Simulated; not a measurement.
# Yb2B2O6, PBE: a self-consistent calculation at fixed positions

Program: an electronic-structure code (development build), plane waves with its own PAW datasets. The cell is strained, with displaced atoms. It was generated, and needn't be a real material.

## Input

Lengths are in Å, energies in eV and positions fractional. Keys for the starting density, mixing and convergence are left out.

```yaml
crystal:
  lattice:
    - [2.422964, 4.181578, 0.002065]
    - [-2.420993, 4.18044, 0.003327]
    - [-0.002051, -2.783901, 5.328037]
  atoms:
    - { symbol: Yb, position: [0.988209, 0.063674, 0.996077] }
    - { symbol: Yb, position: [0.518978, 0.512321, 0.538092] }
    - { symbol: B, position: [0.288219, 0.242736, 0.767143] }
    - { symbol: B, position: [0.75087, 0.757483, 0.276459] }
    - { symbol: O, position: [0.497853, 0.264244, 0.743952] }
    - { symbol: O, position: [0.935838, 0.549098, 0.735044] }
    - { symbol: O, position: [0.216214, 0.993662, 0.726361] }
    - { symbol: O, position: [0.514881, 0.721423, 0.245793] }
    - { symbol: O, position: [0.019123, 0.470777, 0.260501] }
    - { symbol: O, position: [0.730235, 0.012576, 0.253695] }
kpoints:
  mp_grid: { grid: [5, 5, 4], shift: [0.0, 0.0, 0.5] }
magnetization:
  spin_polarized: false
scf:
  occupations: { method: fermi_dirac }
  lower_state_search: "off"
hamiltonian:
  pseudopotentials: { kind: paw }
  xc: pbe
basis:
  ecutwfc: 420
```

## Result

- Free energy: -31313.4156 eV per cell, -3131.3416 eV per atom (its zero depends on the PAW datasets)
- Energy extrapolated to zero smearing: -31313.1749 eV per cell
- Valence electrons: 90
- k-points at the start of the run: 50
- Spin: not polarised

Electrons near each atom are the smooth valence density's integral over a sphere (radii in Å: Yb 1.40, B 1.15, O 0.95). The spheres may overlap, only waves up to 11 Å⁻¹ are summed, and the values aren't ionic charges.

| Atom | Electrons |
|---|---|
| Yb 1 | 22.27 |
| Yb 2 | 22.47 |
| B 3 | 6.24 |
| B 4 | 7.27 |
| O 5 | 6.21 |
| O 6 | 5.82 |
| O 7 | 6.00 |
| O 8 | 6.09 |
| O 9 | 5.97 |
| O 10 | 5.99 |

Long-wave Fourier components of the smooth valence density, as the integral over the cell of the density times exp(-iG·r), in electrons:

| h k l | d, Å | Re | Im |
|---|---|---|---|
| 0 0 1 | 5.330 | -1.49 | 5.23 |
| 1 0 0 | 4.056 | -0.26 | 5.68 |
| 0 1 0 | 4.055 | -2.37 | -5.47 |
| 1 1 -1 | 4.044 | -0.16 | -8.41 |
| 1 0 -1 | 3.712 | 24.5 | 2.22 |
| 0 1 -1 | 3.710 | 24.5 | -5.30 |
| 1 1 0 | 3.707 | 23.7 | -9.67 |
| 0 1 1 | 2.894 | 38.5 | -10.4 |
| 1 0 1 | 2.893 | 39.3 | -3.03 |
| 1 1 -2 | 2.887 | 41.1 | -0.62 |
| 0 0 2 | 2.665 | 1.75 | -7.50 |
| 1 0 -2 | 2.542 | 2.48 | -6.48 |
| 1 1 1 | 2.542 | 1.06 | 3.35 |
| 0 1 -2 | 2.541 | 0.30 | -11.7 |

This state isn't known to be the ground state.
